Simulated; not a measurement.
# Cu2Al2S4, r2SCAN +U: a self-consistent calculation at fixed positions

Program: an electronic-structure code (development build), plane waves with its own PAW datasets. The cell is strained, with displaced atoms. It was generated, and needn't be a real material.

## Input

Lengths are in Å, energies in eV and positions fractional. Keys for the starting density, mixing and convergence are left out.

```yaml
crystal:
  lattice:
    - [-0.086163, 5.255495, 0.043387]
    - [5.341857, -0.086163, -0.075151]
    - [2.701425, 2.542187, -5.119577]
  atoms:
    - { symbol: Cu, position: [0.976779, 0.040872, 0.964299] }
    - { symbol: Cu, position: [0.70838, 0.268975, 0.513662] }
    - { symbol: Al, position: [0.51546, 0.522253, 0.005032] }
    - { symbol: Al, position: [0.237583, 0.747155, 0.481758] }
    - { symbol: S, position: [0.338824, 0.381421, 0.747368] }
    - { symbol: S, position: [0.605295, 0.100044, 0.279625] }
    - { symbol: S, position: [0.848501, 0.874606, 0.746511] }
    - { symbol: S, position: [0.136212, 0.573112, 0.246433] }
kpoints:
  mp_grid: { grid: [4, 4, 4], shift: [0.0, 0.0, 0.0] }
magnetization:
  spin_polarized: false
scf:
  occupations: { method: cold, width: 0.2215 }
hamiltonian:
  pseudopotentials: { kind: paw }
  xc: r2scan
  hubbard:
    projectors: all-electron-ortho-atomic
    sites: [{ species: Cu, l: d, u_eff: 5.41 }]
basis:
  ecutwfc: 500
```

## Result

- Free energy: -17972.2341 eV per cell, -2246.5293 eV per atom (its zero depends on the PAW datasets)
- Energy extrapolated to zero smearing: -17972.2341 eV per cell
- Valence electrons: 68
- k-points at the start of the run: 36
- Spin: not polarised

Electrons near each atom are the smooth valence density's integral over a sphere (radii in Å: Cu 1.40, Al 1.40, S 1.32). The spheres may overlap, only waves up to 11 Å⁻¹ are summed, and the values aren't ionic charges.

| Atom | Electrons |
|---|---|
| Cu 1 | 18.88 |
| Cu 2 | 18.94 |
| Al 3 | 2.68 |
| Al 4 | 2.50 |
| S 5 | 5.70 |
| S 6 | 5.61 |
| S 7 | 5.69 |
| S 8 | 5.63 |

Eigenvalues of the Hubbard occupation matrices (for one spin):

- Cu 1 3d: 0.98 0.98 0.99 0.99 0.99
- Cu 2 3d: 0.98 0.98 0.98 0.99 0.99

Long-wave Fourier components of the smooth valence density, as the integral over the cell of the density times exp(-iG·r), in electrons:

| h k l | d, Å | Re | Im |
|---|---|---|---|
| 0 0 1 | 5.102 | -1.26 | 5.15 |
| 0 1 1 | 4.785 | 17.7 | 15.7 |
| 1 0 0 | 4.701 | 10.6 | 16.7 |
| 0 1 0 | 4.676 | 12.4 | -19.9 |
| 1 0 1 | 4.640 | 17.2 | -8.79 |
| 1 -1 0 | 3.806 | -0.02 | 3.48 |
| 1 1 1 | 3.685 | -0.05 | 0.39 |
| 1 -1 -1 | 3.098 | 29.2 | -1.61 |
| 1 -1 1 | 3.005 | 27.0 | 23.3 |
| 1 1 2 | 2.999 | 31.0 | -6.08 |
| 1 1 0 | 2.976 | 27.3 | 10.7 |
| 0 1 2 | 2.906 | 10.6 | -9.64 |
| 1 0 -1 | 2.876 | 19.7 | -15.0 |
| 1 0 2 | 2.834 | 9.73 | 21.7 |

This state isn't known to be the ground state.
